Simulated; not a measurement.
# SrBr2, PBE: a self-consistent calculation at fixed positions

Program: an electronic-structure code (development build), plane waves with its own PAW datasets. The cell is a known structure type with other elements put in, at an estimated volume. It was generated, and needn't be a real material.

## Input

Lengths are in Å, energies in eV and positions fractional. Keys for the starting density, mixing and convergence are left out.

```yaml
crystal:
  lattice:
    - [0.0, 3.66783, 3.66783]
    - [3.66783, 0.0, 3.66783]
    - [3.66783, 3.66783, 0.0]
  atoms:
    - { symbol: Sr, position: [0.0, 0.0, 0.0] }
    - { symbol: Br, position: [0.25, 0.25, 0.25] }
    - { symbol: Br, position: [0.75, 0.75, 0.75] }
kpoints:
  mp_grid: { grid: [4, 4, 4], shift: [0.0, 0.0, 0.0] }
magnetization:
  spin_polarized: false
scf:
  occupations: { method: fermi_dirac }
  lower_state_search: "off"
hamiltonian:
  pseudopotentials: { kind: paw }
  xc: pbe
basis:
  ecutwfc: 420
```

## Result

- Free energy: -9116.9768 eV per cell, -3038.9923 eV per atom (its zero depends on the PAW datasets)
- Energy extrapolated to zero smearing: -9116.9768 eV per cell
- Valence electrons: 24
- k-points at the start of the run: 8
- Spin: not polarised

Electrons near each atom are the smooth valence density's integral over a sphere (radii in Å: Sr 1.40, Br 1.40). The spheres may overlap, only waves up to 11 Å⁻¹ are summed, and the values aren't ionic charges.

| Atom | Electrons |
|---|---|
| Sr 1 | 7.96 |
| Br 2 | 6.14 |
| Br 3 | 6.14 |

Long-wave Fourier components of the smooth valence density, as the integral over the cell of the density times exp(-iG·r), in electrons:

| h k l | d, Å | Re | Im |
|---|---|---|---|
| 0 0 1 | 4.235 | 6.33 | 0.00 |
| 0 1 0 | 4.235 | 6.33 | 0.00 |
| 1 0 0 | 4.235 | 6.33 | 0.00 |
| 1 1 1 | 4.235 | 6.33 | 0.00 |
| 0 1 1 | 3.668 | -2.26 | 0.00 |
| 1 0 1 | 3.668 | -2.26 | 0.00 |
| 1 1 0 | 3.668 | -2.26 | 0.00 |
| 0 1 -1 | 2.594 | 8.00 | 0.00 |
| 1 0 -1 | 2.594 | 8.00 | 0.00 |
| 1 1 2 | 2.594 | 8.00 | 0.00 |
| 1 2 1 | 2.594 | 8.00 | 0.00 |
| 1 -1 0 | 2.594 | 8.00 | 0.00 |
| 2 1 1 | 2.594 | 8.00 | 0.00 |
| 0 1 2 | 2.212 | 2.90 | 0.00 |

This state isn't known to be the ground state.
